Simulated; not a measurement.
# Ir, r2SCANh: a self-consistent calculation at fixed positions

Program: an electronic-structure code (development build), plane waves with its own PAW datasets. The cell matches entry 9008470 of the Crystallography Open Database, at 0.991 times its volume per atom.

## Input

Lengths are in Å, energies in eV and positions fractional. Keys for the starting density, mixing and convergence are left out.

```yaml
crystal:
  lattice:
    - [0.0, 1.913949, 1.913949]
    - [1.913949, 0.0, 1.913949]
    - [1.913949, 1.913949, 0.0]
  atoms:
    - { symbol: Ir, position: [0.0, 0.0, 0.0] }
kpoints:
  mp_grid: { grid: [5, 5, 5], shift: [0, 0, 0] }
magnetization:
  spin_polarized: false
scf:
  occupations: { method: fermi_dirac }
hamiltonian:
  pseudopotentials: { kind: paw }
  xc: r2scanh
basis:
  ecutwfc: 500
```

## Result

The hybrid ran on the mesh above. Its free energy and density were then corrected to a 8×8×8 mesh, by adding the change that an r2SCAN run showed between the two meshes.

- Free energy: -11947.0483 eV per cell, -11947.0483 eV per atom (its zero depends on the PAW datasets)
- Valence electrons: 17
- k-points at the start of the run: 10
- Spin: not polarised

Electrons near each atom are the smooth valence density's integral over a sphere (radii in Å: Ir 1.40). The spheres may overlap, only waves up to 11 Å⁻¹ are summed, and the values aren't ionic charges.

| Atom | Electrons |
|---|---|
| Ir 1 | 16.26 |

Long-wave Fourier components of the smooth valence density, as its integral over the cell times exp(-iG·r), in electrons:

| h k l | d, Å | Re | Im |
|---|---|---|---|
| 0 0 1 | 2.210 | 6.70 | 0.00 |
| 0 1 0 | 2.210 | 6.70 | 0.00 |
| 1 0 0 | 2.210 | 6.70 | 0.00 |
| 1 1 1 | 2.210 | 6.70 | 0.00 |
| 0 1 1 | 1.914 | 5.21 | 0.00 |
| 1 0 1 | 1.914 | 5.21 | 0.00 |
| 1 1 0 | 1.914 | 5.21 | 0.00 |
| 0 1 -1 | 1.353 | 2.05 | 0.00 |
| 1 0 -1 | 1.353 | 2.05 | 0.00 |
| 1 1 2 | 1.353 | 2.05 | 0.00 |
| 1 2 1 | 1.353 | 2.05 | 0.00 |
| 1 -1 0 | 1.353 | 2.05 | 0.00 |
| 2 1 1 | 1.353 | 2.05 | 0.00 |
| 0 1 2 | 1.154 | 1.00 | 0.00 |

This state isn't known to be the ground state.
